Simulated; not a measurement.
# Cu2Pb, PBE with spin-orbit coupling: a self-consistent calculation at fixed positions

Program: an electronic-structure code (development build), plane waves with its own PAW datasets. The cell is a known structure type with other elements put in, then strained and with its atoms displaced. It was generated, and needn't be a real material.

## Input

Lengths are in Å, energies in eV and positions fractional. Keys for the starting density, mixing and convergence are left out.

```yaml
crystal:
  lattice:
    - [4.260097, 0.011781, 0.002479]
    - [-2.119846, 3.623521, -0.004907]
    - [0.002172, -0.003709, 3.633388]
  atoms:
    - { symbol: Cu, position: [0.303127, 0.661926, 0.528467], spin: 1, spin_axis: [0.0006, -0.00102, 1.0] }
    - { symbol: Cu, position: [0.676098, 0.336722, 0.467784], spin: 1, spin_axis: [0.0006, -0.00102, 1.0] }
    - { symbol: Pb, position: [0.038626, 0.01384, 0.032337] }
kpoints:
  mp_grid: { grid: [5, 5, 5], shift: [0.0, 0.5, 0.5] }
magnetization:
  noncollinear: true
  spin_orbit: true
scf:
  occupations: { method: gaussian, width: 0.0187 }
hamiltonian:
  pseudopotentials: { kind: paw_fr }
  xc: pbe
basis:
  ecutwfc: 420
```

## Result

- Free energy: -25195.1948 eV per cell, -8398.3983 eV per atom (its zero depends on the PAW datasets)
- Energy extrapolated to zero smearing: -25195.1948 eV per cell
- Valence electrons: 52
- k-points at the start of the run: 125
- Spin: spinor wavefunctions, with every site's spin moment under 0.01 μB

Electrons near each atom are the smooth valence density's integral over a sphere (radii in Å: Cu 1.40, Pb 1.40). The spheres may overlap, only waves up to 11 Å⁻¹ are summed, and the values aren't ionic charges.

| Atom | Electrons |
|---|---|
| Cu 1 | 18.52 |
| Cu 2 | 18.52 |
| Pb 3 | 12.03 |

Long-wave Fourier components of the smooth valence density, as its integral over the cell times exp(-iG·r), in electrons:

| h k l | d, Å | Re | Im |
|---|---|---|---|
| 1 0 0 | 3.683 | -3.48 | -2.96 |
| 1 -1 0 | 3.665 | -9.49 | -2.51 |
| 0 0 1 | 3.633 | -22.1 | -2.17 |
| 0 1 0 | 3.629 | -7.53 | -0.84 |
| 1 0 -1 | 2.587 | 11.8 | 0.05 |
| 1 0 1 | 2.587 | 20.6 | -1.52 |
| 1 -1 1 | 2.583 | 17.2 | -1.36 |
| 1 -1 -1 | 2.578 | 25.8 | 1.27 |
| 0 1 -1 | 2.570 | 24.3 | 0.58 |
| 0 1 1 | 2.565 | 15.4 | -1.62 |
| 2 -1 0 | 2.130 | 27.4 | 1.11 |
| 1 1 0 | 2.109 | 27.7 | 0.13 |
| 1 -2 0 | 2.099 | 28.1 | 1.02 |
| 2 0 0 | 1.841 | -11.5 | -3.63 |

This state isn't known to be the ground state.
